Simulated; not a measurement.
# SH, PBE0: a self-consistent calculation at fixed positions

Program: an electronic-structure code (development build), plane waves with its own PAW datasets. The system is an isolated atom, molecule or cluster in a periodic box.

## Input

Lengths are in Å, energies in eV and positions fractional. Keys for the starting density, mixing and convergence are left out.

```yaml
crystal:
  lattice:
    - [10.615968, 0.0, 0.0]
    - [0.0, 12.372339, 0.0]
    - [0.0, 0.0, 11.096004]
  atoms:
    - { symbol: S, position: [0.501689939, 0.557157375, 0.506358656], spin: 1.0 }
    - { symbol: H, position: [0.498310061, 0.442842625, 0.493641344] }
kpoints:
  mp_grid: { grid: [1, 1, 1], shift: [0, 0, 0] }
magnetization:
  spin_polarized: true
scf:
  occupations: { method: fermi_dirac }
hamiltonian:
  pseudopotentials: { kind: paw }
  xc: pbe0
basis:
  ecutwfc: 420
```

## Result

- Free energy: -917.1956 eV per cell, -458.5978 eV per atom (its zero depends on the PAW datasets)
- Energy extrapolated to zero smearing: -917.1956 eV per cell
- Valence electrons: 7
- k-points at the start of the run: 1
- Spin: collinear
- Total spin moment of the cell: about 1.0 μB

Electrons near each atom are the smooth valence density's integral over a sphere (radii in Å: S 1.32, H 0.66). The spheres may overlap, only waves up to 11 Å⁻¹ are summed, and the values aren't ionic charges. The spin moments are the program's own, from other spheres that don't overlap.

| Atom | Electrons | Spin moment, μB |
|---|---|---|
| S 1 | 5.09 | 0.16 |
| H 2 | 0.69 | -0.01 |

Long-wave Fourier components of the smooth valence density, as its integral over the cell times exp(-iG·r), in electrons:

| h k l | d, Å | Re | Im |
|---|---|---|---|
| 0 1 0 | 12.372 | -6.26 | 1.74 |
| 0 0 1 | 11.096 | -6.52 | 0.19 |
| 1 0 0 | 10.616 | -6.57 | 0.05 |
| 0 1 1 | 8.261 | 5.76 | -1.77 |
| 0 1 -1 | 8.261 | 5.91 | -1.43 |
| 1 1 0 | 8.057 | 5.86 | -1.66 |
| 1 -1 0 | 8.057 | 5.90 | 1.57 |
| 1 0 1 | 7.671 | 6.13 | -0.23 |
| 1 0 -1 | 7.671 | 6.13 | 0.13 |
| 1 1 1 | 6.519 | -5.40 | 1.69 |
| 1 1 -1 | 6.519 | -5.53 | 1.37 |
| 1 -1 1 | 6.519 | -5.58 | -1.28 |
| 1 -1 -1 | 6.519 | -5.44 | -1.61 |
| 0 2 0 | 6.186 | 4.40 | -2.76 |

This state isn't known to be the ground state.
